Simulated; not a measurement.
# Co2As2, r2SCAN +U: a self-consistent calculation at fixed positions

Program: an electronic-structure code (development build), plane waves with its own PAW datasets. The cell is a known structure type with other elements put in, at an estimated volume. It was generated, and needn't be a real material.

## Input

Lengths are in Å, energies in eV and positions fractional. Keys for the starting density, mixing and convergence are left out.

```yaml
crystal:
  lattice:
    - [5.15078735, 2.57539368, 2.57539368]
    - [2.57539368, 5.15078735, 2.57539368]
    - [2.57539368, 2.57539368, 5.15078735]
  atoms:
    - { symbol: Co, position: [0.0, 0.0, 0.0], spin: 4.0 }
    - { symbol: Co, position: [0.5, 0.5, 0.5], spin: 4.0 }
    - { symbol: As, position: [0.25, 0.25, 0.25] }
    - { symbol: As, position: [0.75, 0.75, 0.75] }
kpoints:
  mp_grid: { grid: [6, 6, 6], shift: [0.0, 0.0, 0.0] }
magnetization:
  spin_polarized: true
scf:
  occupations: { method: fermi_dirac }
hamiltonian:
  pseudopotentials: { kind: paw }
  xc: r2scan
  hubbard:
    projectors: all-electron-ortho-atomic
    sites: [{ species: Co, l: d, u_eff: 4.43 }]
basis:
  ecutwfc: 500
```

## Result

- Free energy: -19988.0897 eV per cell, -4997.0224 eV per atom (its zero depends on the PAW datasets)
- Energy extrapolated to zero smearing: -19988.0664 eV per cell
- Valence electrons: 64
- k-points at the start of the run: 112 (the crystal's symmetry wasn't imposed)
- Spin: collinear
- Total spin moment of the cell: about 4.3 μB

Electrons near each atom are the smooth valence density's integral over a sphere (radii in Å: Co 1.39, As 1.40). The spheres may overlap, only waves up to 11 Å⁻¹ are summed, and the values aren't ionic charges. The spin moments are the program's own, from other spheres that don't overlap.

| Atom | Electrons | Spin moment, μB |
|---|---|---|
| Co 1 | 16.24 | 2.45 |
| Co 2 | 16.22 | 2.46 |
| As 3 | 14.24 | -0.23 |
| As 4 | 14.24 | -0.23 |

Long-wave Fourier components of the smooth valence density, as the integral over the cell of the density times exp(-iG·r), in electrons:

| h k l | d, Å | Re | Im |
|---|---|---|---|
| 0 0 1 | 3.106 | 0.04 | 0.00 |
| 0 1 0 | 3.106 | 0.03 | 0.00 |
| 1 0 0 | 3.106 | 0.03 | 0.00 |
| 2 2 2 | 2.974 | 4.82 | 0.00 |
| 1 1 0 | 2.974 | 4.81 | 0.00 |
| 0 1 1 | 2.974 | 4.77 | 0.00 |
| 1 0 1 | 2.974 | 4.77 | 0.00 |
| 1 2 1 | 2.575 | 40.8 | 0.00 |
| 2 1 1 | 2.575 | 40.8 | 0.00 |
| 1 1 2 | 2.575 | 40.8 | 0.00 |
| 1 2 2 | 2.363 | -0.06 | 0.00 |
| 2 1 2 | 2.363 | -0.06 | 0.00 |
| 3 3 3 | 1.982 | -0.05 | 0.00 |
| 2 2 3 | 1.982 | -0.07 | 0.00 |

This state isn't known to be the ground state.
